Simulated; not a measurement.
# Ge2Ag6S6, PBE: a self-consistent calculation at fixed positions

Program: an electronic-structure code (development build), plane waves with its own PAW datasets. The cell is a known structure type with other elements put in, at an estimated volume. It was generated, and needn't be a real material.

## Input

Lengths are in Å, energies in eV and positions fractional. Keys for the starting density, mixing and convergence are left out.

```yaml
crystal:
  lattice:
    - [5.358235, 3.093578, 2.769144]
    - [-5.358235, 3.093578, 2.769144]
    - [0.0, -6.187157, 2.769144]
  atoms:
    - { symbol: Ge, position: [0.0, 0.0, 0.0] }
    - { symbol: Ge, position: [0.5, 0.5, 0.5] }
    - { symbol: Ag, position: [0.4789, 0.2835, 0.9216] }
    - { symbol: Ag, position: [0.9216, 0.4789, 0.2835] }
    - { symbol: Ag, position: [0.2835, 0.9216, 0.4789] }
    - { symbol: Ag, position: [0.4216, 0.7835, 0.9789] }
    - { symbol: Ag, position: [0.7835, 0.9789, 0.4216] }
    - { symbol: Ag, position: [0.9789, 0.4216, 0.7835] }
    - { symbol: S, position: [0.5819, 0.2462, 0.2717] }
    - { symbol: S, position: [0.2717, 0.5819, 0.2462] }
    - { symbol: S, position: [0.2462, 0.2717, 0.5819] }
    - { symbol: S, position: [0.7717, 0.7462, 0.0819] }
    - { symbol: S, position: [0.7462, 0.0819, 0.7717] }
    - { symbol: S, position: [0.0819, 0.7717, 0.7462] }
kpoints:
  mp_grid: { grid: [3, 3, 3], shift: [0.0, 0.0, 0.0] }
magnetization:
  spin_polarized: false
scf:
  occupations: { method: fermi_dirac, width: 0.0191 }
  lower_state_search: "off"
hamiltonian:
  pseudopotentials: { kind: paw }
  xc: pbe
basis:
  ecutwfc: 420
```

## Result

- Free energy: -59545.8652 eV per cell, -4253.2761 eV per atom (its zero depends on the PAW datasets)
- Energy extrapolated to zero smearing: -59545.8537 eV per cell
- Valence electrons: 178
- k-points at the start of the run: 6
- Spin: not polarised

Electrons near each atom are the smooth valence density's integral over a sphere (radii in Å: Ge 1.40, Ag 1.40, S 1.32). The spheres may overlap, only waves up to 11 Å⁻¹ are summed, and the values aren't ionic charges.

| Atom | Electrons |
|---|---|
| Ge 1 | 13.01 |
| Ge 2 | 13.01 |
| Ag 3 | 18.09 |
| Ag 4 | 18.09 |
| Ag 5 | 18.09 |
| Ag 6 | 18.09 |
| Ag 7 | 18.09 |
| Ag 8 | 18.09 |
| S 9 | 5.43 |
| S 10 | 5.43 |
| S 11 | 5.43 |
| S 12 | 5.43 |
| S 13 | 5.43 |
| S 14 | 5.43 |

Long-wave Fourier components of the smooth valence density, as its integral over the cell times exp(-iG·r), in electrons:

| h k l | d, Å | Re | Im |
|---|---|---|---|
| 0 1 -1 | 5.358 | -15.9 | 0.00 |
| 1 0 -1 | 5.358 | -15.9 | 0.00 |
| 1 -1 0 | 5.358 | -15.9 | 0.00 |
| 0 1 1 | 3.791 | 8.82 | -3.19 |
| 1 1 0 | 3.791 | 8.82 | -3.19 |
| 1 0 1 | 3.791 | 8.82 | -3.19 |
| 0 2 -1 | 3.232 | -32.8 | 16.1 |
| 1 -2 0 | 3.232 | 32.8 | 16.1 |
| 2 -1 0 | 3.232 | -32.8 | 16.1 |
| 0 1 -2 | 3.232 | 32.8 | 16.1 |
| 1 0 -2 | 3.232 | -32.8 | -16.1 |
| 2 0 -1 | 3.232 | 32.8 | -16.1 |
| 0 2 0 | 3.095 | 27.1 | 35.4 |
| 0 0 2 | 3.095 | 27.1 | 35.4 |

This state isn't known to be the ground state.
